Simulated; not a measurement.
# K2Au2S2, a composed functional: a self-consistent calculation at fixed positions

Program: an electronic-structure code (development build), plane waves with its own PAW datasets. The cell is a known structure type with other elements put in, at an estimated volume. It was generated, and needn't be a real material.

## Input

Lengths are in Å, energies in eV and positions fractional. Keys for the starting density, mixing and convergence are left out.

```yaml
crystal:
  lattice:
    - [3.209599, 3.925099, 0.0]
    - [3.209599, -3.925099, 0.0]
    - [0.0, 0.0, -6.377621]
  atoms:
    - { symbol: K, position: [0.3753, 0.6247, 0.75] }
    - { symbol: K, position: [0.6247, 0.3753, 0.25] }
    - { symbol: Au, position: [0.0, 0.0, 0.0] }
    - { symbol: Au, position: [0.0, 0.0, 0.5] }
    - { symbol: S, position: [0.8, 0.2, 0.75] }
    - { symbol: S, position: [0.2, 0.8, 0.25] }
kpoints:
  mp_grid: { grid: [4, 4, 3], shift: [0.5, 0.5, 0.0] }
magnetization:
  spin_polarized: false
scf:
  occupations: { method: fermi_dirac, width: 0.0113 }
  lower_state_search: "off"
hamiltonian:
  pseudopotentials: { kind: paw }
  xc:
    exchange: { pbe: { weight: 1.0, kappa: 0.526, mu: 0.2688 } }
    correlation: pbe
basis:
  ecutwfc: 420
```

## Result

- Free energy: -31320.2473 eV per cell, -5220.0412 eV per atom (its zero depends on the PAW datasets)
- Energy extrapolated to zero smearing: -31320.2473 eV per cell
- Valence electrons: 68
- k-points at the start of the run: 12
- Spin: not polarised

Electrons near each atom are the smooth valence density's integral over a sphere (radii in Å: K 1.40, Au 1.40, S 1.32). The spheres may overlap, only waves up to 11 Å⁻¹ are summed, and the values aren't ionic charges.

| Atom | Electrons |
|---|---|
| K 1 | 7.83 |
| K 2 | 7.83 |
| Au 3 | 18.08 |
| Au 4 | 18.08 |
| S 5 | 5.60 |
| S 6 | 5.60 |

Long-wave Fourier components of the smooth valence density, as its integral over the cell times exp(-iG·r), in electrons:

| h k l | d, Å | Re | Im |
|---|---|---|---|
| 0 1 0 | 4.969 | 24.5 | 0.00 |
| 1 0 0 | 4.969 | 24.5 | 0.00 |
| 1 -1 0 | 3.925 | 22.1 | 0.00 |
| 0 1 1 | 3.920 | -1.52 | 0.00 |
| 0 1 -1 | 3.920 | 1.52 | 0.00 |
| 1 0 1 | 3.920 | 1.52 | 0.00 |
| 1 0 -1 | 3.920 | -1.52 | 0.00 |
| 1 -1 1 | 3.343 | -14.6 | 0.00 |
| 1 -1 -1 | 3.343 | 14.6 | 0.00 |
| 1 1 0 | 3.210 | 40.9 | 0.00 |
| 0 0 2 | 3.189 | 8.01 | 0.00 |
| 0 1 2 | 2.684 | 26.2 | 0.00 |
| 0 1 -2 | 2.684 | 26.2 | 0.00 |
| 1 0 2 | 2.684 | 26.2 | 0.00 |

This state isn't known to be the ground state.
